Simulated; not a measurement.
# Cu4N8Ho4, PBE: a self-consistent calculation at fixed positions

Program: an electronic-structure code (development build), plane waves with its own PAW datasets. The cell is a known structure type with other elements put in, then strained and with its atoms displaced. It was generated, and needn't be a real material.

## Input

Lengths are in Å, energies in eV and positions fractional. Keys for the starting density, mixing and convergence are left out.

```yaml
crystal:
  lattice:
    - [11.849391, -0.267086, -0.29344]
    - [-0.07904, 3.463411, 0.160009]
    - [-0.137217, 0.252834, 5.702445]
  atoms:
    - { symbol: Cu, position: [0.441907, 0.233711, 0.407309] }
    - { symbol: Cu, position: [0.049914, 0.766793, 0.900403] }
    - { symbol: Cu, position: [0.940978, 0.240695, 0.107154] }
    - { symbol: Cu, position: [0.56355, 0.760576, 0.620424] }
    - { symbol: "N", position: [0.472391, 0.2666, 0.77931] }
    - { symbol: "N", position: [0.039045, 0.739342, 0.257878] }
    - { symbol: "N", position: [0.962632, 0.215236, 0.734511] }
    - { symbol: "N", position: [0.538743, 0.742172, 0.256934] }
    - { symbol: Ho, position: [0.126025, 0.262722, 0.484367] }
    - { symbol: Ho, position: [0.360941, 0.742344, 0.988841] }
    - { symbol: Ho, position: [0.626309, 0.232016, 0.99672] }
    - { symbol: Ho, position: [0.866638, 0.72405, 0.521638] }
    - { symbol: "N", position: [0.296449, 0.208872, 0.234825] }
    - { symbol: "N", position: [0.199016, 0.716386, 0.732225] }
    - { symbol: "N", position: [0.791018, 0.248364, 0.264183] }
    - { symbol: "N", position: [0.713001, 0.7795, 0.775173] }
kpoints:
  mp_grid: { grid: [2, 5, 3], shift: [0.0, 0.5, 0.0] }
magnetization:
  spin_polarized: false
scf:
  occupations: { method: fermi_dirac }
  lower_state_search: "off"
hamiltonian:
  pseudopotentials: { kind: paw }
  xc: pbe
basis:
  ecutwfc: 420
```

## Result

- Free energy: -74841.1349 eV per cell, -4677.5709 eV per atom (its zero depends on the PAW datasets)
- Energy extrapolated to zero smearing: -74840.0647 eV per cell
- Valence electrons: 200
- k-points at the start of the run: 16
- Spin: not polarised

Electrons near each atom are the smooth valence density's integral over a sphere (radii in Å: Cu 1.40, N 1.02, Ho 1.40). The spheres may overlap, only waves up to 11 Å⁻¹ are summed, and the values aren't ionic charges.

| Atom | Electrons |
|---|---|
| Cu 1 | 18.71 |
| Cu 2 | 18.80 |
| Cu 3 | 18.67 |
| Cu 4 | 18.86 |
| N 5 | 4.72 |
| N 6 | 4.70 |
| N 7 | 4.71 |
| N 8 | 4.61 |
| Ho 9 | 19.07 |
| Ho 10 | 19.02 |
| Ho 11 | 19.14 |
| Ho 12 | 19.03 |
| N 13 | 4.63 |
| N 14 | 4.63 |
| N 15 | 4.59 |
| N 16 | 4.64 |

Long-wave Fourier components of the smooth valence density, as its integral over the cell times exp(-iG·r), in electrons:

| h k l | d, Å | Re | Im |
|---|---|---|---|
| 1 0 0 | 11.831 | 1.28 | 1.60 |
| 2 0 0 | 5.915 | 47.4 | -0.40 |
| 0 0 1 | 5.680 | 0.94 | 3.90 |
| 1 0 -1 | 5.215 | 4.65 | 2.14 |
| 1 0 1 | 5.032 | -2.35 | -2.98 |
| 2 0 -1 | 4.194 | -23.2 | -0.81 |
| 2 0 1 | 4.007 | 23.4 | 1.64 |
| 3 0 0 | 3.944 | 3.44 | 2.98 |
| 0 1 0 | 3.451 | 3.40 | -0.04 |
| 1 -1 0 | 3.351 | -2.32 | 0.14 |
| 3 0 -1 | 3.311 | 70.7 | 4.96 |
| 1 1 0 | 3.276 | -3.09 | 2.35 |
| 3 0 1 | 3.172 | 62.2 | 5.44 |
| 0 1 1 | 3.073 | -35.0 | 1.45 |

This state isn't known to be the ground state.
